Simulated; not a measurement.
# Ca3Rh3O9, a composed functional: a self-consistent calculation at fixed positions

Program: an electronic-structure code (development build), plane waves with its own PAW datasets. The cell is a slab in vacuum. It was generated, and needn't be a real material.

## Input

Lengths are in Å, energies in eV and positions fractional. Keys for the starting density, mixing and convergence are left out.

```yaml
crystal:
  lattice:
    - [3.782083, 0.0, 0.0]
    - [0.022658, -3.788259, 0.0]
    - [0.0, 0.0, 26.7763923]
  atoms:
    - { symbol: Ca, position: [0.505539, 0.532533, 0.38527725] }
    - { symbol: Ca, position: [0.521919, 0.542212, 0.53355669] }
    - { symbol: Ca, position: [0.530941, 0.543451, 0.67967416] }
    - { symbol: Rh, position: [0.994628, 0.015467, 0.32091491] }
    - { symbol: Rh, position: [0.988741, 0.005489, 0.46125706] }
    - { symbol: Rh, position: [0.996459, 0.026943, 0.61158826] }
    - { symbol: O, position: [0.020335, 0.015152, 0.38916044] }
    - { symbol: O, position: [0.984543, 0.006907, 0.53424726] }
    - { symbol: O, position: [0.006736, 0.021621, 0.68255619] }
    - { symbol: O, position: [0.471679, 0.991203, 0.31744381] }
    - { symbol: O, position: [0.503894, 0.022647, 0.4635396] }
    - { symbol: O, position: [0.512096, 0.035459, 0.60775106] }
    - { symbol: O, position: [0.013263, 0.509151, 0.31932121] }
    - { symbol: O, position: [0.984813, 0.510204, 0.46280218] }
    - { symbol: O, position: [0.015494, 0.521325, 0.60844337] }
kpoints:
  mp_grid: { grid: [5, 5, 1], shift: [0.5, 0.5, 0.0] }
magnetization:
  spin_polarized: false
scf:
  occupations: { method: fermi_dirac }
  lower_state_search: "off"
hamiltonian:
  pseudopotentials: { kind: paw }
  xc: { exchange: { rpbe: 0.64, b88: 0.36 }, correlation: pbesol }
efield:
  axis: 3
  dipole_correction: true
basis:
  ecutwfc: 420
```

## Result

- Free energy: -29870.6326 eV per cell, -1991.3755 eV per atom (its zero depends on the PAW datasets)
- Energy extrapolated to zero smearing: -29870.4397 eV per cell
- Valence electrons: 135
- k-points at the start of the run: 13
- Spin: not polarised

Electrons near each atom are the smooth valence density's integral over a sphere (radii in Å: Ca 1.40, Rh 1.40, O 0.95). The spheres may overlap, only waves up to 11 Å⁻¹ are summed, and the values aren't ionic charges.

| Atom | Electrons |
|---|---|
| Ca 1 | 8.41 |
| Ca 2 | 8.38 |
| Ca 3 | 8.34 |
| Rh 4 | 17.37 |
| Rh 5 | 17.49 |
| Rh 6 | 17.45 |
| O 7 | 5.82 |
| O 8 | 5.71 |
| O 9 | 5.64 |
| O 10 | 5.75 |
| O 11 | 5.79 |
| O 12 | 5.79 |
| O 13 | 5.74 |
| O 14 | 5.79 |
| O 15 | 5.78 |

Long-wave Fourier components of the smooth valence density, as its integral over the cell times exp(-iG·r), in electrons:

| h k l | d, Å | Re | Im |
|---|---|---|---|
| 0 0 1 | 26.776 | -96.7 | -7.15 |
| 0 0 2 | 13.388 | 18.8 | 3.96 |
| 0 0 3 | 8.925 | 29.6 | 5.45 |
| 0 0 4 | 6.694 | -20.8 | -6.62 |
| 0 0 5 | 5.355 | -11.4 | -7.21 |
| 0 0 6 | 4.463 | 20.7 | 25.7 |
| 0 0 7 | 3.825 | -1.80 | -32.0 |
| 0 1 0 | 3.788 | 32.4 | -0.45 |
| 1 0 0 | 3.782 | 32.3 | 2.80 |
| 0 1 1 | 3.751 | -23.0 | -5.94 |
| 0 1 -1 | 3.751 | -23.4 | 6.67 |
| 1 0 1 | 3.745 | -25.3 | -8.92 |
| 1 0 -1 | 3.745 | -21.1 | 3.53 |
| 0 1 2 | 3.645 | 3.55 | 3.28 |

This state isn't known to be the ground state.
